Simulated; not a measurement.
# Sr4Ag8, r2SCAN: a self-consistent calculation at fixed positions

Program: an electronic-structure code (development build), plane waves with its own PAW datasets. The cell is a slab in vacuum. It was generated, and needn't be a real material.

## Input

Lengths are in Å, energies in eV and positions fractional. Keys for the starting density, mixing and convergence are left out.

```yaml
crystal:
  lattice:
    - [4.893985, 0.0, 0.0]
    - [2.417121, 5.575576, 0.0]
    - [0.0, 0.0, 27.4357491]
  atoms:
    - { symbol: Sr, position: [0.996583, 0.214212, 0.30981476] }
    - { symbol: Sr, position: [0.49567, 0.219946, 0.52280023] }
    - { symbol: Sr, position: [0.716587, 0.790468, 0.39786538] }
    - { symbol: Sr, position: [0.216411, 0.79159, 0.59603224] }
    - { symbol: Ag, position: [0.00042, 0.22449, 0.43460525] }
    - { symbol: Ag, position: [0.507209, 0.210898, 0.64430632] }
    - { symbol: Ag, position: [0.298728, 0.603314, 0.31620757] }
    - { symbol: Ag, position: [0.805656, 0.625806, 0.51475027] }
    - { symbol: Ag, position: [0.204487, 0.78258, 0.48001863] }
    - { symbol: Ag, position: [0.723605, 0.785795, 0.69018524] }
    - { symbol: Ag, position: [0.437012, 0.384122, 0.39513537] }
    - { symbol: Ag, position: [0.910625, 0.390491, 0.60851974] }
kpoints:
  mp_grid: { grid: [4, 3, 1], shift: [0.0, 0.0, 0.0] }
magnetization:
  spin_polarized: false
scf:
  occupations: { method: fermi_dirac }
  lower_state_search: "off"
hamiltonian:
  pseudopotentials: { kind: paw }
  xc: r2scan
efield:
  axis: 3
  dipole_correction: true
  amplitude: 0.242
basis:
  ecutwfc: 500
```

## Result

- Free energy: -75051.9276 eV per cell, -6254.3273 eV per atom (its zero depends on the PAW datasets)
- Energy extrapolated to zero smearing: -75051.8500 eV per cell
- Valence electrons: 192
- k-points at the start of the run: 7
- Spin: not polarised

Electrons near each atom are the smooth valence density's integral over a sphere (radii in Å: Sr 1.40, Ag 1.40). The spheres may overlap, only waves up to 11 Å⁻¹ are summed, and the values aren't ionic charges.

| Atom | Electrons |
|---|---|
| Sr 1 | 7.95 |
| Sr 2 | 8.00 |
| Sr 3 | 8.00 |
| Sr 4 | 7.99 |
| Ag 5 | 18.08 |
| Ag 6 | 18.02 |
| Ag 7 | 18.10 |
| Ag 8 | 18.12 |
| Ag 9 | 18.12 |
| Ag 10 | 17.93 |
| Ag 11 | 18.16 |
| Ag 12 | 18.04 |

Long-wave Fourier components of the smooth valence density, as its integral over the cell times exp(-iG·r), in electrons:

| h k l | d, Å | Re | Im |
|---|---|---|---|
| 0 0 1 | 27.436 | -140 | -0.78 |
| 0 0 2 | 13.718 | 35.2 | 1.69 |
| 0 0 3 | 9.145 | 30.4 | -6.09 |
| 0 0 4 | 6.859 | -22.5 | 15.4 |
| 0 1 0 | 5.576 | -29.9 | 0.17 |
| 0 0 5 | 5.487 | -13.4 | -23.7 |
| 0 1 1 | 5.464 | 18.1 | 16.7 |
| 0 1 -1 | 5.464 | 26.3 | -12.2 |
| 0 1 2 | 5.165 | -4.32 | -10.7 |
| 0 1 -2 | 5.165 | -6.63 | 9.11 |
| 0 1 3 | 4.761 | -5.37 | -25.6 |
| 0 1 -3 | 4.761 | -9.68 | -6.52 |
| 0 0 6 | 4.573 | 23.3 | 21.7 |
| 1 0 0 | 4.490 | 1.20 | 3.11 |

This state isn't known to be the ground state.
